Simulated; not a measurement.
# Cd2Ag2S2, a composed functional: a self-consistent calculation at fixed positions

Program: an electronic-structure code (development build), plane waves with its own PAW datasets. The cell is a known structure type with other elements put in, then strained and with its atoms displaced. It was generated, and needn't be a real material.

## Input

Lengths are in Å, energies in eV and positions fractional. Keys for the starting density, mixing and convergence are left out.

```yaml
crystal:
  lattice:
    - [2.214774, 3.550034, -0.014664]
    - [2.225867, -3.556838, -0.027689]
    - [0.083131, -0.015683, -8.679075]
  atoms:
    - { symbol: Cd, position: [0.443546, 0.552832, 0.757148] }
    - { symbol: Cd, position: [0.554592, 0.424281, 0.25671] }
    - { symbol: Ag, position: [0.926989, 0.972539, 0.493728] }
    - { symbol: Ag, position: [0.982938, 0.001378, 0.988739] }
    - { symbol: S, position: [0.796867, 0.241036, 0.749877] }
    - { symbol: S, position: [0.209279, 0.801829, 0.236733] }
kpoints:
  mp_grid: { grid: [5, 5, 2], shift: [0.5, 0.5, 0.5] }
magnetization:
  spin_polarized: false
scf:
  occupations: { method: fermi_dirac }
  lower_state_search: "off"
hamiltonian:
  pseudopotentials: { kind: paw }
  xc: { exchange: r2scan, correlation: pbesol }
basis:
  ecutwfc: 500
```

## Result

- Free energy: -33595.4918 eV per cell, -5599.2486 eV per atom (its zero depends on the PAW datasets)
- Energy extrapolated to zero smearing: -33595.4533 eV per cell
- Valence electrons: 90
- k-points at the start of the run: 25
- Spin: not polarised

Electrons near each atom are the smooth valence density's integral over a sphere (radii in Å: Cd 1.40, Ag 1.40, S 1.32). The spheres may overlap, only waves up to 11 Å⁻¹ are summed, and the values aren't ionic charges.

| Atom | Electrons |
|---|---|
| Cd 1 | 18.83 |
| Cd 2 | 18.79 |
| Ag 3 | 17.94 |
| Ag 4 | 17.97 |
| S 5 | 5.47 |
| S 6 | 5.43 |

Long-wave Fourier components of the smooth valence density, as its integral over the cell times exp(-iG·r), in electrons:

| h k l | d, Å | Re | Im |
|---|---|---|---|
| 0 0 1 | 8.678 | 0.44 | 0.57 |
| 0 0 2 | 4.339 | -9.61 | 5.55 |
| 0 1 0 | 3.771 | 2.09 | 0.23 |
| 1 0 0 | 3.760 | 0.62 | 7.80 |
| 1 -1 0 | 3.553 | 43.1 | 3.47 |
| 0 1 1 | 3.482 | -4.76 | -3.03 |
| 1 0 1 | 3.469 | 5.19 | -4.71 |
| 0 1 -1 | 3.436 | 5.20 | -0.51 |
| 1 0 -1 | 3.433 | -2.47 | -6.04 |
| 1 -1 -1 | 3.292 | 22.4 | -2.94 |
| 1 -1 1 | 3.284 | -21.8 | -0.14 |
| 0 0 3 | 2.893 | -0.93 | 1.10 |
| 0 1 2 | 2.872 | 47.5 | 4.35 |
| 1 0 2 | 2.862 | 45.0 | 7.18 |

This state isn't known to be the ground state.
